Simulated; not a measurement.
# PbVO3, PBE: a self-consistent calculation at fixed positions

Program: an electronic-structure code (development build), plane waves with its own PAW datasets. The cell is strained, with displaced atoms. It was generated, and needn't be a real material.

## Input

Lengths are in Å, energies in eV and positions fractional. Keys for the starting density, mixing and convergence are left out.

```yaml
crystal:
  lattice:
    - [3.851039, 0.008486, 0.019236]
    - [0.008486, 3.896796, 0.02402]
    - [0.023738, 0.029642, 4.80382]
  atoms:
    - { symbol: Pb, position: [0.976186, 0.004222, 0.971707] }
    - { symbol: V, position: [0.515285, 0.501597, 0.551644] }
    - { symbol: O, position: [0.496675, 0.511301, 0.204166] }
    - { symbol: O, position: [0.485934, 0.009821, 0.745324] }
    - { symbol: O, position: [0.022921, 0.476716, 0.689767] }
kpoints:
  mp_grid: { grid: [5, 5, 4], shift: [0.0, 0.5, 0.5] }
magnetization:
  spin_polarized: false
scf:
  occupations: { method: fermi_dirac, width: 0.0302 }
  lower_state_search: "off"
hamiltonian:
  pseudopotentials: { kind: paw }
  xc: pbe
basis:
  ecutwfc: 420
```

## Result

- Free energy: -16522.0304 eV per cell, -3304.4061 eV per atom (its zero depends on the PAW datasets)
- Energy extrapolated to zero smearing: -16522.0266 eV per cell
- Valence electrons: 45
- k-points at the start of the run: 50
- Spin: not polarised

Electrons near each atom are the smooth valence density's integral over a sphere (radii in Å: Pb 1.40, V 1.40, O 0.95). The spheres may overlap, only waves up to 11 Å⁻¹ are summed, and the values aren't ionic charges.

| Atom | Electrons |
|---|---|
| Pb 1 | 12.05 |
| V 2 | 13.00 |
| O 3 | 5.66 |
| O 4 | 5.68 |
| O 5 | 5.67 |

Long-wave Fourier components of the smooth valence density, as the integral over the cell of the density times exp(-iG·r), in electrons:

| h k l | d, Å | Re | Im |
|---|---|---|---|
| 0 0 1 | 4.803 | -0.22 | 10.4 |
| 0 1 0 | 3.897 | -5.23 | -0.84 |
| 1 0 0 | 3.851 | -5.37 | 0.98 |
| 0 1 1 | 3.045 | 16.9 | 3.41 |
| 1 0 1 | 3.019 | 12.8 | 3.18 |
| 0 1 -1 | 3.008 | 14.3 | -3.20 |
| 1 0 -1 | 2.990 | 11.8 | -2.00 |
| 1 1 0 | 2.745 | 10.1 | -0.28 |
| 1 -1 0 | 2.733 | 10.2 | 1.48 |
| 0 0 2 | 2.402 | 1.31 | -7.14 |
| 1 1 1 | 2.400 | 1.69 | -6.36 |
| 1 -1 -1 | 2.377 | 1.60 | 8.70 |
| 1 -1 1 | 2.374 | 1.39 | -6.21 |
| 1 1 -1 | 2.367 | 1.55 | 8.95 |

This state isn't known to be the ground state.
